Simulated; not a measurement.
# NiFe, PBE with spin-orbit coupling: a self-consistent calculation at fixed positions

Program: an electronic-structure code (development build), plane waves with its own PAW datasets. The cell is a known structure type with other elements put in, at an estimated volume. It was generated, and needn't be a real material.

## Input

Lengths are in Å, energies in eV and positions fractional. Keys for the starting density, mixing and convergence are left out.

```yaml
crystal:
  lattice:
    - [2.51072628, 0.0, 0.0]
    - [-1.25536314, 2.17435274, 0.0]
    - [0.0, 0.0, 4.06737657]
  atoms:
    - { symbol: Ni, position: [0.333333333, 0.666666667, 0.25], spin: 1.48, spin_axis: [0.0, 0.0, 1.0] }
    - { symbol: Fe, position: [0.666666667, 0.333333333, 0.75], spin: 2.97, spin_axis: [0.17846, 0.0, 0.98395] }
kpoints:
  mp_grid: { grid: [8, 8, 5], shift: [0.0, 0.0, 0.5] }
magnetization:
  noncollinear: true
  spin_orbit: true
scf:
  occupations: { method: cold, width: 0.186 }
hamiltonian:
  pseudopotentials: { kind: paw_fr }
  xc: pbe
basis:
  ecutwfc: 420
```

## Result

The moments were held by a constraint that the input above leaves out: spin_locking {"lock_directions": true}.

- Free energy: -10320.6903 eV per cell, -5160.3451 eV per atom (its zero depends on the PAW datasets)
- Energy extrapolated to zero smearing: -10320.6928 eV per cell
- Valence electrons: 34
- k-points at the start of the run: 180
- Spin: spinor wavefunctions
- Total spin moment of the cell: about (0.5, 0.0, 3.2) μB

Electrons near each atom are the smooth valence density's integral over a sphere (radii in Å: Ni 1.38, Fe 1.40). The spheres may overlap, only waves up to 11 Å⁻¹ are summed, and the values aren't ionic charges. The spin moments are the program's own, under a smooth weight round each atom that overlaps its neighbours', so an atom can show some of a neighbour's spin and they needn't add up to the total.

| Atom | Electrons | Spin moment (x, y, z), μB |
|---|---|---|
| Ni 1 | 18.06 | 0.01, 0.00, 0.77 |
| Fe 2 | 16.05 | 0.44, 0.00, 2.45 |

Long-wave Fourier components of the smooth valence density, as the integral over the cell of the density times exp(-iG·r), in electrons:

| h k l | d, Å | Re | Im |
|---|---|---|---|
| 0 0 1 | 4.067 | 0.00 | -2.14 |
| 1 0 0 | 2.174 | -10.1 | -1.85 |
| 1 -1 0 | 2.174 | -10.1 | 1.85 |
| 0 1 0 | 2.174 | -10.1 | 1.85 |
| 0 0 2 | 2.034 | -19.1 | 0.00 |
| 1 0 1 | 1.918 | -15.6 | 1.03 |
| 1 0 -1 | 1.918 | 15.6 | -1.03 |
| 1 -1 1 | 1.918 | 15.6 | 1.03 |
| 1 -1 -1 | 1.918 | -15.6 | -1.03 |
| 0 1 1 | 1.918 | 15.6 | 1.03 |
| 0 1 -1 | 1.918 | -15.6 | -1.03 |
| 1 0 2 | 1.485 | 6.79 | 1.59 |
| 1 0 -2 | 1.485 | 6.79 | 1.59 |
| 1 -1 2 | 1.485 | 6.79 | -1.59 |
